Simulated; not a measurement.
# Ge2Li4B, r2SCAN: a self-consistent calculation at fixed positions

Program: an electronic-structure code (development build), plane waves with its own PAW datasets. The cell is a crystal's, with a point defect. It was generated, and needn't be a real material.

## Input

Lengths are in Å, energies in eV and positions fractional. Keys for the starting density, mixing and convergence are left out.

```yaml
crystal:
  lattice:
    - [4.551303, 0.024157, -0.030386]
    - [-2.254731, 3.797412, 0.006087]
    - [-2.31028, 1.243356, 5.999081]
  atoms:
    - { symbol: Ge, position: [0.396913, 0.604655, 0.211345] }
    - { symbol: Ge, position: [0.282723, 0.711283, 0.814789] }
    - { symbol: Li, position: [0.098055, 0.881279, 0.349122] }
    - { symbol: Li, position: [0.819655, 0.129438, 0.519714] }
    - { symbol: Li, position: [0.708064, 0.305336, 0.120622] }
    - { symbol: B, position: [0.994601, 0.025481, 0.99475] }
    - { symbol: Li, position: [0.507031, 0.458764, 0.621833] }
kpoints:
  mp_grid: { grid: [5, 5, 3], shift: [0.0, 0.0, 0.5] }
magnetization:
  spin_polarized: false
scf:
  occupations: { method: fermi_dirac }
  lower_state_search: "off"
hamiltonian:
  pseudopotentials: { kind: paw }
  xc: r2scan
basis:
  ecutwfc: 500
```

## Result

- Free energy: -9581.2355 eV per cell, -1368.7479 eV per atom (its zero depends on the PAW datasets)
- Energy extrapolated to zero smearing: -9581.2018 eV per cell
- Valence electrons: 43
- k-points at the start of the run: 38
- Spin: not polarised

Electrons near each atom are the smooth valence density's integral over a sphere (radii in Å: Ge 1.40, Li 1.40, B 1.15). The spheres may overlap, only waves up to 11 Å⁻¹ are summed, and the values aren't ionic charges.

| Atom | Electrons |
|---|---|
| Ge 1 | 13.01 |
| Ge 2 | 12.88 |
| Li 3 | 2.99 |
| Li 4 | 2.64 |
| Li 5 | 2.85 |
| B 6 | 2.20 |
| Li 7 | 2.77 |

Long-wave Fourier components of the smooth valence density, as its integral over the cell times exp(-iG·r), in electrons:

| h k l | d, Å | Re | Im |
|---|---|---|---|
| 0 0 1 | 5.987 | 6.47 | -2.38 |
| 1 0 0 | 3.824 | -9.14 | -14.5 |
| 1 -1 -1 | 3.808 | -7.15 | 13.3 |
| 0 1 0 | 3.730 | -9.15 | 14.3 |
| 1 0 -1 | 3.616 | -5.36 | -9.36 |
| 1 -1 0 | 3.556 | -5.10 | 13.2 |
| 0 1 1 | 3.501 | -5.43 | 8.84 |
| 0 0 2 | 2.993 | -12.8 | 0.21 |
| 1 -1 -2 | 2.953 | 2.36 | -1.63 |
| 1 0 1 | 2.935 | 1.09 | -1.22 |
| 0 1 -1 | 2.911 | -0.17 | 1.01 |
| 1 0 -2 | 2.669 | 1.78 | 7.47 |
| 1 -1 1 | 2.626 | -0.58 | -5.08 |
| 0 1 2 | 2.607 | 2.03 | -7.64 |

This state isn't known to be the ground state.
